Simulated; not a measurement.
# Tl2Se6O2Cd6, a composed functional: a self-consistent calculation at fixed positions

Program: an electronic-structure code (development build), plane waves with its own PAW datasets. The cell is a known structure type with other elements put in, at an estimated volume. It was generated, and needn't be a real material.

## Input

Lengths are in Å, energies in eV and positions fractional. Keys for the starting density, mixing and convergence are left out.

```yaml
crystal:
  lattice:
    - [7.129309, 0.0, 0.0]
    - [-2.50956, 7.358728, 0.0]
    - [-1.814559, -1.280199, 7.599083]
  atoms:
    - { symbol: Tl, position: [0.03837, 0.63687, 0.68988] }
    - { symbol: Tl, position: [0.96163, 0.36313, 0.31012] }
    - { symbol: Se, position: [0.3047, 0.66876, 0.95496] }
    - { symbol: Se, position: [0.6953, 0.33124, 0.04504] }
    - { symbol: Se, position: [0.2082, 0.68366, 0.44053] }
    - { symbol: Se, position: [0.7918, 0.31634, 0.55947] }
    - { symbol: Se, position: [0.8329, 0.82714, 0.71399] }
    - { symbol: Se, position: [0.1671, 0.17286, 0.28601] }
    - { symbol: O, position: [0.2294, 0.1284, 0.6736] }
    - { symbol: O, position: [0.7706, 0.8716, 0.3264] }
    - { symbol: Cd, position: [0.5111, 0.9879, 0.7549] }
    - { symbol: Cd, position: [0.4889, 0.0121, 0.2451] }
    - { symbol: Cd, position: [0.9457, 0.7504, 0.0949] }
    - { symbol: Cd, position: [0.0543, 0.2496, 0.9051] }
    - { symbol: Cd, position: [0.4738, 0.4645, 0.7075] }
    - { symbol: Cd, position: [0.5262, 0.5355, 0.2925] }
kpoints:
  mp_grid: { grid: [3, 3, 3], shift: [0.5, 0.0, 0.0] }
magnetization:
  spin_polarized: false
scf:
  occupations: { method: methfessel_paxton, width: 0.0558 }
  lower_state_search: "off"
hamiltonian:
  pseudopotentials: { kind: paw }
  xc:
    exchange: { pbe: { weight: 1.0, kappa: 0.786, mu: 0.2201 } }
    correlation: pbesol
total_charge: -1
basis:
  ecutwfc: 420
```

## Result

- Free energy: -106478.5731 eV per cell, -6654.9108 eV per atom (its zero depends on the PAW datasets)
- Energy extrapolated to zero smearing: -106478.5722 eV per cell
- Valence electrons: 255
- k-points at the start of the run: 14
- Spin: not polarised

Electrons near each atom are the smooth valence density's integral over a sphere (radii in Å: Tl 1.40, Se 1.40, O 0.95, Cd 1.40). The spheres may overlap, only waves up to 11 Å⁻¹ are summed, and the values aren't ionic charges.

| Atom | Electrons |
|---|---|
| Tl 1 | 11.70 |
| Tl 2 | 11.70 |
| Se 3 | 15.06 |
| Se 4 | 15.06 |
| Se 5 | 15.12 |
| Se 6 | 15.12 |
| Se 7 | 14.97 |
| Se 8 | 14.97 |
| O 9 | 5.34 |
| O 10 | 5.34 |
| Cd 11 | 18.55 |
| Cd 12 | 18.55 |
| Cd 13 | 18.53 |
| Cd 14 | 18.53 |
| Cd 15 | 18.53 |
| Cd 16 | 18.53 |

Long-wave Fourier components of the smooth valence density, as its integral over the cell times exp(-iG·r), in electrons:

| h k l | d, Å | Re | Im |
|---|---|---|---|
| 0 0 1 | 7.599 | 2.25 | 0.00 |
| 0 1 0 | 7.256 | -18.5 | 0.00 |
| 1 0 0 | 6.497 | -2.40 | 0.00 |
| 1 -1 0 | 6.000 | -14.4 | 0.00 |
| 1 0 -1 | 5.767 | 10.2 | 0.00 |
| 0 1 -1 | 5.747 | 11.1 | 0.00 |
| 1 -1 -1 | 4.989 | 10.7 | 0.00 |
| 0 1 1 | 4.860 | 1.24 | 0.00 |
| 1 -1 1 | 4.472 | -4.70 | 0.00 |
| 1 0 1 | 4.388 | 5.59 | 0.00 |
| 1 1 0 | 4.167 | 3.91 | 0.00 |
| 1 1 -1 | 4.154 | 15.9 | 0.00 |
| 0 0 2 | 3.800 | -46.9 | 0.00 |
| 1 -2 0 | 3.784 | -27.8 | 0.00 |

This state isn't known to be the ground state.
